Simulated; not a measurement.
# LiPtGa2, a composed functional: a self-consistent calculation at fixed positions

Program: an electronic-structure code (development build), plane waves with its own PAW datasets. The cell is strained, with displaced atoms. It was generated, and needn't be a real material.

## Input

Lengths are in Å, energies in eV and positions fractional. Keys for the starting density, mixing and convergence are left out.

```yaml
crystal:
  lattice:
    - [-0.04354, 2.946606, 3.043656]
    - [3.025336, 0.012884, 2.987232]
    - [3.053695, 2.918541, -0.015475]
  atoms:
    - { symbol: Li, position: [0.0125, 0.028667, 0.012889] }
    - { symbol: Pt, position: [0.47983, 0.54163, 0.516347] }
    - { symbol: Ga, position: [0.229845, 0.297883, 0.249209] }
    - { symbol: Ga, position: [0.806976, 0.739245, 0.73825] }
kpoints:
  mp_grid: { grid: [3, 3, 3], shift: [0, 0, 0] }
magnetization:
  spin_polarized: false
scf:
  occupations: { method: fermi_dirac }
hamiltonian:
  pseudopotentials: { kind: paw }
  xc: { preset: r2scan0, exx: 0.383 }
basis:
  ecutwfc: 500
```

## Result

The hybrid ran on the mesh above. Its free energy and density were then corrected to a 5×5×5 mesh, by adding the change that an r2SCAN run showed between the two meshes.

- Free energy: -20316.3736 eV per cell, -5079.0934 eV per atom (its zero depends on the PAW datasets)
- Valence electrons: 47
- k-points at the start of the run: 14
- Spin: not polarised

Electrons near each atom are the smooth valence density's integral over a sphere (radii in Å: Li 1.40, Pt 1.40, Ga 1.40). The spheres may overlap, only waves up to 11 Å⁻¹ are summed, and the values aren't ionic charges.

| Atom | Electrons |
|---|---|
| Li 1 | 3.19 |
| Pt 2 | 17.41 |
| Ga 3 | 12.29 |
| Ga 4 | 12.35 |

Long-wave Fourier components of the smooth valence density, as its integral over the cell times exp(-iG·r), in electrons:

| h k l | d, Å | Re | Im |
|---|---|---|---|
| 1 0 0 | 3.515 | -5.62 | -2.31 |
| 0 0 1 | 3.470 | -10.9 | 1.08 |
| 1 1 1 | 3.450 | -10.5 | 2.30 |
| 0 1 0 | 3.429 | -13.3 | 3.22 |
| 0 1 1 | 3.061 | -5.67 | -3.09 |
| 1 1 0 | 3.022 | -5.02 | 2.24 |
| 1 0 1 | 2.926 | -5.04 | 1.30 |
| 1 0 -1 | 2.176 | 22.6 | -0.54 |
| 1 2 1 | 2.126 | 21.1 | -8.46 |
| 1 -1 0 | 2.120 | 21.1 | 2.80 |
| 2 1 1 | 2.117 | 21.5 | -5.61 |
| 1 1 2 | 2.110 | 22.2 | -5.13 |
| 0 1 -1 | 2.088 | 22.2 | -3.42 |
| 1 -1 -1 | 1.853 | -9.21 | -2.09 |

This state isn't known to be the ground state.
